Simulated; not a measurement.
# Sn6Nb10, a composed functional +U: a self-consistent calculation at fixed positions

Program: an electronic-structure code (development build), plane waves with its own PAW datasets. The cell is a known structure type with other elements put in, then strained and with its atoms displaced. It was generated, and needn't be a real material.

## Input

Lengths are in Å, energies in eV and positions fractional. Keys for the starting density, mixing and convergence are left out.

```yaml
crystal:
  lattice:
    - [0.010555, -0.015827, 5.395198]
    - [5.649626, -5.542218, 2.724572]
    - [5.540192, 5.443338, -2.70299]
  atoms:
    - { symbol: Sn, position: [0.669915, 0.503633, 0.844068] }
    - { symbol: Sn, position: [0.168016, 0.16013, 0.494541] }
    - { symbol: Sn, position: [0.339938, 0.504122, 0.169124] }
    - { symbol: Sn, position: [0.82975, 0.839132, 0.500594] }
    - { symbol: Sn, position: [0.255545, 0.99335, 0.995735] }
    - { symbol: Sn, position: [0.760369, 0.002429, 0.004493] }
    - { symbol: Nb, position: [0.749303, 0.495938, 0.505268] }
    - { symbol: Nb, position: [0.247364, 0.499127, 0.501587] }
    - { symbol: Nb, position: [0.227741, 0.8556, 0.292366] }
    - { symbol: Nb, position: [0.076425, 0.711101, 0.85375] }
    - { symbol: Nb, position: [0.77333, 0.145599, 0.709787] }
    - { symbol: Nb, position: [0.926923, 0.298501, 0.148782] }
    - { symbol: Nb, position: [0.276311, 0.29721, 0.842756] }
    - { symbol: Nb, position: [0.42795, 0.855111, 0.700221] }
    - { symbol: Nb, position: [0.72901, 0.713089, 0.141496] }
    - { symbol: Nb, position: [0.560532, 0.147166, 0.286102] }
kpoints:
  mp_grid: { grid: [4, 3, 3], shift: [0.0, 0.0, 0.0] }
magnetization:
  spin_polarized: false
scf:
  occupations: { method: fermi_dirac }
  lower_state_search: "off"
hamiltonian:
  pseudopotentials: { kind: paw }
  xc: { exchange: r2scan, correlation: pbe }
  hubbard:
    projectors: all-electron-ortho-atomic
    sites: [{ species: Nb, l: d, u_eff: 1.42 }]
basis:
  ecutwfc: 500
```

## Result

- Free energy: -81844.5834 eV per cell, -5115.2865 eV per atom (its zero depends on the PAW datasets)
- Energy extrapolated to zero smearing: -81844.4256 eV per cell
- Valence electrons: 214
- k-points at the start of the run: 19
- Spin: not polarised

Electrons near each atom are the smooth valence density's integral over a sphere (radii in Å: Sn 1.40, Nb 1.40). The spheres may overlap, only waves up to 11 Å⁻¹ are summed, and the values aren't ionic charges.

| Atom | Electrons |
|---|---|
| Sn 1 | 12.45 |
| Sn 2 | 12.46 |
| Sn 3 | 12.43 |
| Sn 4 | 12.43 |
| Sn 5 | 12.72 |
| Sn 6 | 12.72 |
| Nb 7 | 11.22 |
| Nb 8 | 11.21 |
| Nb 9 | 11.15 |
| Nb 10 | 11.13 |
| Nb 11 | 11.12 |
| Nb 12 | 11.12 |
| Nb 13 | 11.08 |
| Nb 14 | 11.12 |
| Nb 15 | 11.14 |
| Nb 16 | 11.13 |

Eigenvalues of the Hubbard occupation matrices (for one spin):

- Nb 7 4d: 0.33 0.38 0.39 0.45 0.57
- Nb 8 4d: 0.32 0.38 0.39 0.46 0.57
- Nb 9 4d: 0.33 0.35 0.45 0.51 0.53
- Nb 10 4d: 0.34 0.34 0.45 0.51 0.53
- Nb 11 4d: 0.31 0.35 0.46 0.51 0.53
- Nb 12 4d: 0.34 0.36 0.44 0.49 0.52
- Nb 13 4d: 0.31 0.36 0.46 0.50 0.52
- Nb 14 4d: 0.33 0.35 0.45 0.51 0.53
- Nb 15 4d: 0.33 0.35 0.45 0.51 0.54
- Nb 16 4d: 0.34 0.35 0.44 0.51 0.53

Long-wave Fourier components of the smooth valence density, as its integral over the cell times exp(-iG·r), in electrons:

| h k l | d, Å | Re | Im |
|---|---|---|---|
| 0 1 0 | 7.903 | 6.25 | 0.86 |
| 0 0 1 | 7.763 | 5.46 | -0.11 |
| 0 1 1 | 5.594 | 6.20 | 0.89 |
| 0 1 -1 | 5.484 | 6.54 | 1.69 |
| 1 1 0 | 4.867 | 0.00 | -0.28 |
| 1 0 -1 | 4.852 | 1.08 | 1.46 |
| 1 1 -1 | 4.852 | 1.98 | 0.12 |
| 1 0 0 | 4.830 | -0.59 | -0.39 |
| 0 2 0 | 3.952 | 9.87 | 2.04 |
| 0 0 2 | 3.882 | 8.01 | -0.95 |
| 1 2 0 | 3.686 | -8.17 | 0.91 |
| 1 -1 -1 | 3.664 | -8.02 | -0.78 |
| 1 2 -1 | 3.664 | 9.54 | -1.52 |
| 1 1 1 | 3.648 | 8.94 | 0.21 |

This state isn't known to be the ground state.
